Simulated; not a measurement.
# Ho4Sb2Si4, a composed functional: a self-consistent calculation at fixed positions

Program: an electronic-structure code (development build), plane waves with its own PAW datasets. The cell is a known structure type with other elements put in, at an estimated volume. It was generated, and needn't be a real material.

## Input

Lengths are in Å, energies in eV and positions fractional. Keys for the starting density, mixing and convergence are left out.

```yaml
crystal:
  lattice:
    - [7.116483, 0.0, 0.0]
    - [0.0, 7.116483, 0.0]
    - [0.0, 0.0, 4.080017]
  atoms:
    - { symbol: Ho, position: [0.17773, 0.67773, 0.5] }
    - { symbol: Ho, position: [0.32227, 0.17773, 0.5] }
    - { symbol: Ho, position: [0.82227, 0.32227, 0.5] }
    - { symbol: Ho, position: [0.67773, 0.82227, 0.5] }
    - { symbol: Sb, position: [0.0, 0.0, 0.0] }
    - { symbol: Sb, position: [0.5, 0.5, 0.0] }
    - { symbol: Si, position: [0.37749, 0.87749, 0.0] }
    - { symbol: Si, position: [0.12251, 0.37749, 0.0] }
    - { symbol: Si, position: [0.62251, 0.12251, 0.0] }
    - { symbol: Si, position: [0.87749, 0.62251, 0.0] }
kpoints:
  mp_grid: { grid: [3, 3, 5], shift: [0.0, 0.0, 0.5] }
magnetization:
  spin_polarized: false
scf:
  occupations: { method: fermi_dirac, width: 0.0171 }
  lower_state_search: standard
hamiltonian:
  pseudopotentials: { kind: paw }
  xc: { exchange: r2scan, correlation: pbesol }
basis:
  ecutwfc: 500
```

## Result

- Free energy: -60944.5554 eV per cell, -6094.4555 eV per atom (its zero depends on the PAW datasets)
- Energy extrapolated to zero smearing: -60944.5039 eV per cell
- Valence electrons: 130
- k-points at the start of the run: 23 (the crystal's symmetry wasn't imposed)
- Spin: not polarised

Electrons near each atom are the smooth valence density's integral over a sphere (radii in Å: Ho 1.40, Sb 1.40, Si 1.40). The spheres may overlap, only waves up to 11 Å⁻¹ are summed, and the values aren't ionic charges.

| Atom | Electrons |
|---|---|
| Ho 1 | 19.00 |
| Ho 2 | 19.00 |
| Ho 3 | 19.00 |
| Ho 4 | 19.00 |
| Sb 5 | 13.22 |
| Sb 6 | 13.22 |
| Si 7 | 3.52 |
| Si 8 | 3.52 |
| Si 9 | 3.52 |
| Si 10 | 3.52 |

Long-wave Fourier components of the smooth valence density, as its integral over the cell times exp(-iG·r), in electrons:

| h k l | d, Å | Re | Im |
|---|---|---|---|
| 1 1 0 | 5.032 | 5.22 | 0.00 |
| 1 -1 0 | 5.032 | 5.22 | 0.00 |
| 0 0 1 | 4.080 | -34.3 | 0.00 |
| 0 2 0 | 3.558 | -16.7 | 0.00 |
| 2 0 0 | 3.558 | -16.7 | 0.00 |
| 1 2 0 | 3.183 | -36.1 | 0.00 |
| 1 -2 0 | 3.183 | 36.1 | 0.00 |
| 2 1 0 | 3.183 | 36.1 | 0.00 |
| 2 -1 0 | 3.183 | -36.1 | 0.00 |
| 1 1 1 | 3.169 | 26.8 | 0.00 |
| 1 1 -1 | 3.169 | 26.8 | 0.00 |
| 1 -1 1 | 3.169 | 26.8 | 0.00 |
| 1 -1 -1 | 3.169 | 26.8 | 0.00 |
| 0 2 1 | 2.682 | 46.7 | 0.00 |

This state isn't known to be the ground state.
